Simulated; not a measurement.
# Nd4Au2I3Os3, r2SCAN: a self-consistent calculation at fixed positions

Program: an electronic-structure code (development build), plane waves with its own PAW datasets. The cell is a stack of two films. It was generated, and needn't be a real material.

## Input

Lengths are in Å, energies in eV and positions fractional. Keys for the starting density, mixing and convergence are left out.

```yaml
crystal:
  lattice:
    - [7.137194, 0.019212, -0.024216]
    - [1.547373, 4.434073, -0.041947]
    - [-0.038195, -0.094335, 11.170013]
  atoms:
    - { symbol: Nd, position: [0.124254, 0.760878, 0.115467] }
    - { symbol: Nd, position: [0.115827, 0.282643, 0.335719] }
    - { symbol: Nd, position: [0.495362, 0.106783, 0.112465] }
    - { symbol: Nd, position: [0.50484, 0.567841, 0.333328] }
    - { symbol: Au, position: [0.815509, 0.427301, 0.110681] }
    - { symbol: Au, position: [0.826392, 0.88122, 0.350114] }
    - { symbol: I, position: [0.992438, 0.089659, 0.556094] }
    - { symbol: I, position: [0.432451, 0.356512, 0.732683] }
    - { symbol: I, position: [0.915954, 0.584581, 0.8795] }
    - { symbol: Os, position: [0.403373, 0.8108, 0.604714] }
    - { symbol: Os, position: [0.816217, 0.133766, 0.759449] }
    - { symbol: Os, position: [0.277154, 0.353767, 0.912038] }
kpoints:
  mp_grid: { grid: [3, 4, 2], shift: [0.0, 0.5, 0.5] }
magnetization:
  spin_polarized: false
scf:
  occupations: { method: fermi_dirac }
  lower_state_search: standard
hamiltonian:
  pseudopotentials: { kind: paw }
  xc: r2scan
basis:
  ecutwfc: 500
```

## Result

- Free energy: -112464.0698 eV per cell, -9372.0058 eV per atom (its zero depends on the PAW datasets)
- Energy extrapolated to zero smearing: -112463.3307 eV per cell
- Valence electrons: 193
- k-points at the start of the run: 12
- Spin: not polarised

Electrons near each atom are the smooth valence density's integral over a sphere (radii in Å: Nd 1.40, Au 1.40, I 1.40, Os 1.40). The spheres may overlap, only waves up to 11 Å⁻¹ are summed, and the values aren't ionic charges.

| Atom | Electrons |
|---|---|
| Nd 1 | 11.60 |
| Nd 2 | 11.62 |
| Nd 3 | 11.61 |
| Nd 4 | 11.53 |
| Au 5 | 17.90 |
| Au 6 | 17.89 |
| I 7 | 15.18 |
| I 8 | 15.41 |
| I 9 | 15.20 |
| Os 10 | 14.57 |
| Os 11 | 14.70 |
| Os 12 | 15.16 |

Long-wave Fourier components of the smooth valence density, as its integral over the cell times exp(-iG·r), in electrons:

| h k l | d, Å | Re | Im |
|---|---|---|---|
| 0 0 1 | 11.169 | 6.41 | -0.67 |
| 1 0 0 | 6.732 | 14.3 | 7.79 |
| 1 0 -1 | 5.768 | -6.79 | 9.19 |
| 1 0 1 | 5.763 | 13.8 | -6.95 |
| 0 0 2 | 5.584 | -15.9 | -0.61 |
| 1 1 0 | 4.438 | 4.68 | 8.59 |
| 0 1 0 | 4.429 | -7.99 | -16.1 |
| 1 0 -2 | 4.300 | 18.2 | -26.6 |
| 1 0 2 | 4.296 | 7.87 | 3.11 |
| 1 1 -1 | 4.149 | -16.3 | 6.11 |
| 0 1 -1 | 4.141 | -48.3 | -9.73 |
| 1 1 1 | 4.100 | -35.3 | 23.8 |
| 0 1 1 | 4.094 | -15.2 | -12.3 |
| 0 0 3 | 3.723 | 5.38 | -11.6 |

This state isn't known to be the ground state.
